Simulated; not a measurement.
# AgTiS2, B3LYP: a self-consistent calculation at fixed positions

Program: an electronic-structure code (development build), plane waves with its own PAW datasets. The cell is a known structure type with other elements put in, at an estimated volume. It was generated, and needn't be a real material.

## Input

Lengths are in Å, energies in eV and positions fractional. Keys for the starting density, mixing and convergence are left out.

```yaml
crystal:
  lattice:
    - [3.52843586, 0.0, 0.0]
    - [-1.76421793, 3.05571592, 0.0]
    - [0.0, 0.0, 6.89557075]
  atoms:
    - { symbol: Ag, position: [0.3333, 0.6667, 0.545] }
    - { symbol: Ti, position: [0.0, 0.0, 0.0], spin: 1.0 }
    - { symbol: S, position: [0.3333, 0.6667, 0.186] }
    - { symbol: S, position: [0.6667, 0.3333, 0.814] }
kpoints:
  mp_grid: { grid: [6, 6, 3], shift: [0, 0, 0] }
magnetization:
  spin_polarized: true
scf:
  occupations: { method: fermi_dirac }
hamiltonian:
  pseudopotentials: { kind: paw }
  xc: b3lyp
basis:
  ecutwfc: 420
```

## Result

- Free energy: -11926.2418 eV per cell, -2981.5605 eV per atom (its zero depends on the PAW datasets)
- Energy extrapolated to zero smearing: -11926.2418 eV per cell
- Valence electrons: 43
- k-points at the start of the run: 34
- Spin: collinear
- Total spin moment of the cell: about 1.0 μB

Electrons near each atom are the smooth valence density's integral over a sphere (radii in Å: Ag 1.40, Ti 1.40, S 1.32). The spheres may overlap, only waves up to 11 Å⁻¹ are summed, and the values aren't ionic charges. The spin moments are the program's own, from other spheres that don't overlap.

| Atom | Electrons | Spin moment, μB |
|---|---|---|
| Ag 1 | 17.96 | 0.01 |
| Ti 2 | 11.16 | 0.75 |
| S 3 | 5.57 | -0.01 |
| S 4 | 5.60 | 0.01 |

Long-wave Fourier components of the smooth valence density, as its integral over the cell times exp(-iG·r), in electrons:

| h k l | d, Å | Re | Im |
|---|---|---|---|
| 0 0 1 | 6.896 | -2.02 | 4.81 |
| 0 0 2 | 3.448 | 15.1 | -7.41 |
| 0 1 0 | 3.056 | -1.77 | 11.1 |
| 1 0 0 | 3.056 | -1.77 | -11.1 |
| 1 -1 0 | 3.056 | -1.78 | 11.1 |
| 0 1 1 | 2.794 | 12.6 | -11.7 |
| 0 1 -1 | 2.794 | 10.9 | -8.31 |
| 1 0 1 | 2.794 | 10.9 | 8.31 |
| 1 0 -1 | 2.794 | 12.6 | 11.7 |
| 1 -1 1 | 2.794 | 12.6 | -11.7 |
| 1 -1 -1 | 2.794 | 10.9 | -8.31 |
| 0 0 3 | 2.299 | -3.80 | 7.49 |
| 0 1 2 | 2.287 | 8.81 | 9.98 |
| 0 1 -2 | 2.287 | -4.10 | 4.63 |

This state isn't known to be the ground state. A hybrid can settle in a wrong state on a partly filled d or f shell, so these values are doubtful.
